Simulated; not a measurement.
# Ti10Rh2Sb4, a composed functional: a self-consistent calculation at fixed positions

Program: an electronic-structure code (development build), plane waves with its own PAW datasets. The cell is disordered. It was generated, and needn't be a real material.

## Input

Lengths are in Å, energies in eV and positions fractional. Keys for the starting density, mixing and convergence are left out.

```yaml
crystal:
  lattice:
    - [7.006914, -0.670491, 0.918775]
    - [0.32535, 6.136387, 0.288964]
    - [-0.604897, 0.438114, 6.990874]
  atoms:
    - { symbol: Ti, position: [0.505879, 0.493481, 0.162688] }
    - { symbol: Ti, position: [0.534555, 0.086034, 0.037735] }
    - { symbol: Ti, position: [0.18356, 0.291257, 0.366872] }
    - { symbol: Ti, position: [0.488983, 0.968451, 0.430048] }
    - { symbol: Ti, position: [0.218014, 0.73959, 0.247262] }
    - { symbol: Ti, position: [0.667584, 0.35167, 0.50729] }
    - { symbol: Ti, position: [0.143564, 0.102672, 0.026316] }
    - { symbol: Ti, position: [0.857575, 0.347351, 0.130438] }
    - { symbol: Ti, position: [0.963252, 0.801904, 0.824985] }
    - { symbol: Ti, position: [0.785691, 0.807139, 0.223972] }
    - { symbol: Rh, position: [0.540332, 0.750304, 0.829028] }
    - { symbol: Rh, position: [0.358347, 0.572459, 0.574443] }
    - { symbol: Sb, position: [0.227283, 0.518371, 0.919382] }
    - { symbol: Sb, position: [0.980347, 0.234168, 0.701882] }
    - { symbol: Sb, position: [0.968587, 0.606163, 0.512238] }
    - { symbol: Sb, position: [0.355894, 0.175036, 0.713231] }
kpoints:
  mp_grid: { grid: [3, 3, 3], shift: [0.5, 0.0, 0.5] }
magnetization:
  spin_polarized: false
scf:
  occupations: { method: fermi_dirac }
  lower_state_search: "off"
hamiltonian:
  pseudopotentials: { kind: paw }
  xc: { exchange: rpbe, correlation: lda }
basis:
  ecutwfc: 420
```

## Result

- Free energy: -64389.4786 eV per cell, -4024.3424 eV per atom (its zero depends on the PAW datasets)
- Energy extrapolated to zero smearing: -64389.1324 eV per cell
- Valence electrons: 214
- k-points at the start of the run: 14
- Spin: not polarised

Electrons near each atom are the smooth valence density's integral over a sphere (radii in Å: Ti 1.40, Rh 1.40, Sb 1.40). The spheres may overlap, only waves up to 11 Å⁻¹ are summed, and the values aren't ionic charges.

| Atom | Electrons |
|---|---|
| Ti 1 | 11.08 |
| Ti 2 | 10.96 |
| Ti 3 | 11.06 |
| Ti 4 | 10.96 |
| Ti 5 | 11.10 |
| Ti 6 | 11.03 |
| Ti 7 | 11.29 |
| Ti 8 | 10.83 |
| Ti 9 | 10.93 |
| Ti 10 | 10.83 |
| Rh 11 | 16.28 |
| Rh 12 | 16.66 |
| Sb 13 | 13.61 |
| Sb 14 | 13.60 |
| Sb 15 | 13.68 |
| Sb 16 | 13.66 |

Long-wave Fourier components of the smooth valence density, as its integral over the cell times exp(-iG·r), in electrons:

| h k l | d, Å | Re | Im |
|---|---|---|---|
| 1 0 0 | 7.088 | -9.43 | -23.9 |
| 0 0 1 | 6.986 | -1.92 | 8.47 |
| 0 1 0 | 6.113 | -20.8 | -0.08 |
| 1 0 1 | 5.083 | 11.8 | 1.16 |
| 1 0 -1 | 4.875 | -9.92 | 0.70 |
| 0 1 1 | 4.863 | 18.1 | 3.92 |
| 1 -1 0 | 4.724 | 0.11 | 15.4 |
| 1 1 0 | 4.540 | -11.9 | 0.17 |
| 0 1 -1 | 4.377 | 14.5 | 1.99 |
| 1 -1 -1 | 4.015 | 23.5 | -2.39 |
| 1 1 1 | 4.005 | 5.52 | -7.85 |
| 1 -1 1 | 3.819 | 0.21 | 14.7 |
| 1 1 -1 | 3.636 | 1.07 | 0.98 |
| 2 0 0 | 3.544 | 17.9 | 7.09 |

This state isn't known to be the ground state.
